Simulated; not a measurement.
# V4N2, PBE0: a self-consistent calculation at fixed positions

Program: an electronic-structure code (development build), plane waves with its own PAW datasets. The cell is a known structure type with other elements put in, at an estimated volume. It was generated, and needn't be a real material.

## Input

Lengths are in Å, energies in eV and positions fractional. Keys for the starting density, mixing and convergence are left out.

```yaml
crystal:
  lattice:
    - [0.0, 4.014211, 0.0]
    - [4.014211, 0.0, 0.0]
    - [2.007105, 2.007105, -3.823058]
  atoms:
    - { symbol: V, position: [0.258, 0.258, 0.484], spin: 2.0 }
    - { symbol: V, position: [0.008, 0.508, 0.984], spin: 2.0 }
    - { symbol: V, position: [0.492, 0.992, 0.016], spin: 2.0 }
    - { symbol: V, position: [0.742, 0.742, 0.516], spin: 2.0 }
    - { symbol: "N", position: [0.0, 0.0, 0.0] }
    - { symbol: "N", position: [0.75, 0.25, 0.5] }
kpoints:
  mp_grid: { grid: [5, 5, 5], shift: [0, 0, 0] }
magnetization:
  spin_polarized: true
scf:
  occupations: { method: fermi_dirac }
hamiltonian:
  pseudopotentials: { kind: paw }
  xc: pbe0
basis:
  ecutwfc: 420
```

## Result

- Free energy: -12417.9059 eV per cell, -2069.6510 eV per atom (its zero depends on the PAW datasets)
- Energy extrapolated to zero smearing: -12417.9033 eV per cell
- Valence electrons: 62
- k-points at the start of the run: 18
- Spin: collinear
- Total spin moment of the cell: about 0.0 μB

Electrons near each atom are the smooth valence density's integral over a sphere (radii in Å: V 1.40, N 1.02). The spheres may overlap, only waves up to 11 Å⁻¹ are summed, and the values aren't ionic charges. The spin moments are the program's own, from other spheres that don't overlap.

| Atom | Electrons | Spin moment, μB |
|---|---|---|
| V 1 | 12.92 | -1.17 |
| V 2 | 12.92 | 1.17 |
| V 3 | 12.92 | 1.17 |
| V 4 | 12.92 | -1.17 |
| N 5 | 5.25 | -0.13 |
| N 6 | 5.25 | 0.13 |

Long-wave Fourier components of the smooth valence density, as the integral over the cell of the density times exp(-iG·r), in electrons:

| h k l | d, Å | Re | Im |
|---|---|---|---|
| 1 0 1 | 3.554 | 2.77 | -2.77 |
| 0 1 0 | 3.554 | 2.77 | -2.77 |
| 0 1 1 | 3.554 | 2.77 | 2.77 |
| 1 0 0 | 3.554 | 2.77 | 2.77 |
| 1 -1 1 | 2.279 | -20.8 | 0.00 |
| 1 1 0 | 2.279 | -20.8 | 0.00 |
| 1 1 2 | 2.279 | -20.8 | 0.00 |
| 1 -1 -1 | 2.279 | -20.8 | 0.00 |
| 0 1 -1 | 2.152 | 4.12 | 4.12 |
| 1 0 2 | 2.152 | 4.12 | 4.12 |
| 0 1 2 | 2.152 | 4.12 | -4.12 |
| 1 0 -1 | 2.152 | 4.12 | -4.12 |
| 0 2 1 | 2.007 | 27.1 | 0.00 |
| 2 0 1 | 2.007 | 27.1 | 0.00 |

This state isn't known to be the ground state. A hybrid can settle in a wrong state on a partly filled d or f shell, so these values are doubtful.
